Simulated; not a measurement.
# Cu3I7PrSr2, r2SCAN: a self-consistent calculation at fixed positions

Program: an electronic-structure code (development build), plane waves with its own PAW datasets. The cell is a known structure type with other elements put in, at an estimated volume. It was generated, and needn't be a real material.

## Input

Lengths are in Å, energies in eV and positions fractional. Keys for the starting density, mixing and convergence are left out.

```yaml
crystal:
  lattice:
    - [4.99407021, 0.0, 0.0]
    - [0.0, 4.99407021, 0.0]
    - [0.0, 0.0, 15.09259609]
  atoms:
    - { symbol: Cu, position: [0.0, 0.0, 0.3516] }
    - { symbol: Cu, position: [0.0, 0.0, 0.6484] }
    - { symbol: I, position: [0.5, 0.0, 0.0] }
    - { symbol: Pr, position: [0.5, 0.5, 0.5] }
    - { symbol: I, position: [0.0, 0.5, 0.373] }
    - { symbol: I, position: [0.0, 0.5, 0.627] }
    - { symbol: I, position: [0.0, 0.0, 0.163] }
    - { symbol: I, position: [0.0, 0.0, 0.837] }
    - { symbol: I, position: [0.5, 0.0, 0.362] }
    - { symbol: I, position: [0.5, 0.0, 0.638] }
    - { symbol: Sr, position: [0.5, 0.5, 0.1894] }
    - { symbol: Sr, position: [0.5, 0.5, 0.8106] }
    - { symbol: Cu, position: [0.0, 0.0, 0.0] }
kpoints:
  mp_grid: { grid: [4, 4, 2], shift: [0.0, 0.0, 0.0] }
magnetization:
  spin_polarized: false
scf:
  occupations: { method: cold, width: 0.0563 }
  lower_state_search: standard
hamiltonian:
  pseudopotentials: { kind: paw }
  xc: r2scan
basis:
  ecutwfc: 500
```

## Result

- Free energy: -86653.0387 eV per cell, -6665.6184 eV per atom (its zero depends on the PAW datasets)
- Energy extrapolated to zero smearing: -86653.0363 eV per cell
- Valence electrons: 209
- k-points at the start of the run: 18
- Spin: not polarised

Electrons near each atom are the smooth valence density's integral over a sphere (radii in Å: Cu 1.40, I 1.40, Pr 1.40, Sr 1.40). The spheres may overlap, only waves up to 11 Å⁻¹ are summed, and the values aren't ionic charges.

| Atom | Electrons |
|---|---|
| Cu 1 | 18.84 |
| Cu 2 | 18.84 |
| I 3 | 15.27 |
| Pr 4 | 10.51 |
| I 5 | 15.33 |
| I 6 | 15.33 |
| I 7 | 15.22 |
| I 8 | 15.22 |
| I 9 | 15.34 |
| I 10 | 15.34 |
| Sr 11 | 7.92 |
| Sr 12 | 7.92 |
| Cu 13 | 18.83 |

Long-wave Fourier components of the smooth valence density, as its integral over the cell times exp(-iG·r), in electrons:

| h k l | d, Å | Re | Im |
|---|---|---|---|
| 0 0 1 | 15.093 | -19.8 | 0.00 |
| 0 0 2 | 7.546 | 2.01 | 0.00 |
| 0 0 3 | 5.031 | 57.8 | 0.00 |
| 0 1 0 | 4.994 | 69.6 | 0.00 |
| 1 0 0 | 4.994 | 41.9 | 0.00 |
| 0 1 1 | 4.741 | 29.6 | 0.00 |
| 0 1 -1 | 4.741 | 29.6 | 0.00 |
| 1 0 1 | 4.741 | -0.23 | 0.00 |
| 1 0 -1 | 4.741 | -0.23 | 0.00 |
| 0 1 2 | 4.165 | 5.28 | 0.00 |
| 0 1 -2 | 4.165 | 5.28 | 0.00 |
| 1 0 2 | 4.165 | -13.1 | 0.00 |
| 1 0 -2 | 4.165 | -13.1 | 0.00 |
| 0 0 4 | 3.773 | -51.2 | 0.00 |

This state isn't known to be the ground state.
